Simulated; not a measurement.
# ReZnSr2O6, PBE: a self-consistent calculation at fixed positions

Program: an electronic-structure code (development build), plane waves with its own PAW datasets. The cell is a known structure type with other elements put in, at an estimated volume. It was generated, and needn't be a real material.

## Input

Lengths are in Å, energies in eV and positions fractional. Keys for the starting density, mixing and convergence are left out.

```yaml
crystal:
  lattice:
    - [0.0, 4.06211092, 4.06211092]
    - [4.06211092, 0.0, 4.06211092]
    - [4.06211092, 4.06211092, 0.0]
  atoms:
    - { symbol: Re, position: [0.0, 0.0, 0.0], spin: 1.0 }
    - { symbol: Zn, position: [0.5, 0.5, 0.5] }
    - { symbol: Sr, position: [0.25, 0.25, 0.25] }
    - { symbol: Sr, position: [0.75, 0.75, 0.75] }
    - { symbol: O, position: [0.760948069, 0.239051931, 0.239051931] }
    - { symbol: O, position: [0.239051931, 0.760948069, 0.760948069] }
    - { symbol: O, position: [0.239051931, 0.760948069, 0.239051931] }
    - { symbol: O, position: [0.760948069, 0.239051931, 0.760948069] }
    - { symbol: O, position: [0.239051931, 0.239051931, 0.760948069] }
    - { symbol: O, position: [0.760948069, 0.760948069, 0.239051931] }
kpoints:
  mp_grid: { grid: [4, 4, 4], shift: [0.0, 0.0, 0.0] }
magnetization:
  spin_polarized: true
scf:
  occupations: { method: fermi_dirac }
hamiltonian:
  pseudopotentials: { kind: paw }
  xc: pbe
basis:
  ecutwfc: 420
```

## Result

- Free energy: -24686.7496 eV per cell, -2468.6750 eV per atom (its zero depends on the PAW datasets)
- Energy extrapolated to zero smearing: -24686.6852 eV per cell
- Valence electrons: 83
- k-points at the start of the run: 8
- Spin: collinear
- Total spin moment of the cell: about 0.9 μB

Electrons near each atom are the smooth valence density's integral over a sphere (radii in Å: Re 1.40, Zn 1.40, Sr 1.40, O 0.95). The spheres may overlap, only waves up to 11 Å⁻¹ are summed, and the values aren't ionic charges. The spin moments are the program's own, from other spheres that don't overlap.

| Atom | Electrons | Spin moment, μB |
|---|---|---|
| Re 1 | 14.49 | 0.41 |
| Zn 2 | 11.41 | 0.00 |
| Sr 3 | 7.98 | 0.01 |
| Sr 4 | 7.98 | 0.01 |
| O 5 | 5.70 | 0.02 |
| O 6 | 5.70 | 0.02 |
| O 7 | 5.70 | 0.02 |
| O 8 | 5.70 | 0.02 |
| O 9 | 5.70 | 0.02 |
| O 10 | 5.70 | 0.02 |

Long-wave Fourier components of the smooth valence density, as its integral over the cell times exp(-iG·r), in electrons:

| h k l | d, Å | Re | Im |
|---|---|---|---|
| 0 0 1 | 4.691 | 3.34 | 0.00 |
| 0 1 0 | 4.691 | 3.34 | 0.00 |
| 1 0 0 | 4.691 | 3.34 | 0.00 |
| 1 1 1 | 4.691 | 3.34 | 0.00 |
| 0 1 1 | 4.062 | 18.0 | 0.00 |
| 1 0 1 | 4.062 | 18.0 | 0.00 |
| 1 1 0 | 4.062 | 18.0 | 0.00 |
| 1 2 1 | 2.872 | 16.0 | 0.00 |
| 2 1 1 | 2.872 | 16.0 | 0.00 |
| 0 1 -1 | 2.872 | 16.0 | 0.00 |
| 1 0 -1 | 2.872 | 16.0 | 0.00 |
| 1 1 2 | 2.872 | 16.0 | 0.00 |
| 1 -1 0 | 2.872 | 16.0 | 0.00 |
| 0 1 2 | 2.450 | -1.73 | 0.00 |

This state isn't known to be the ground state.
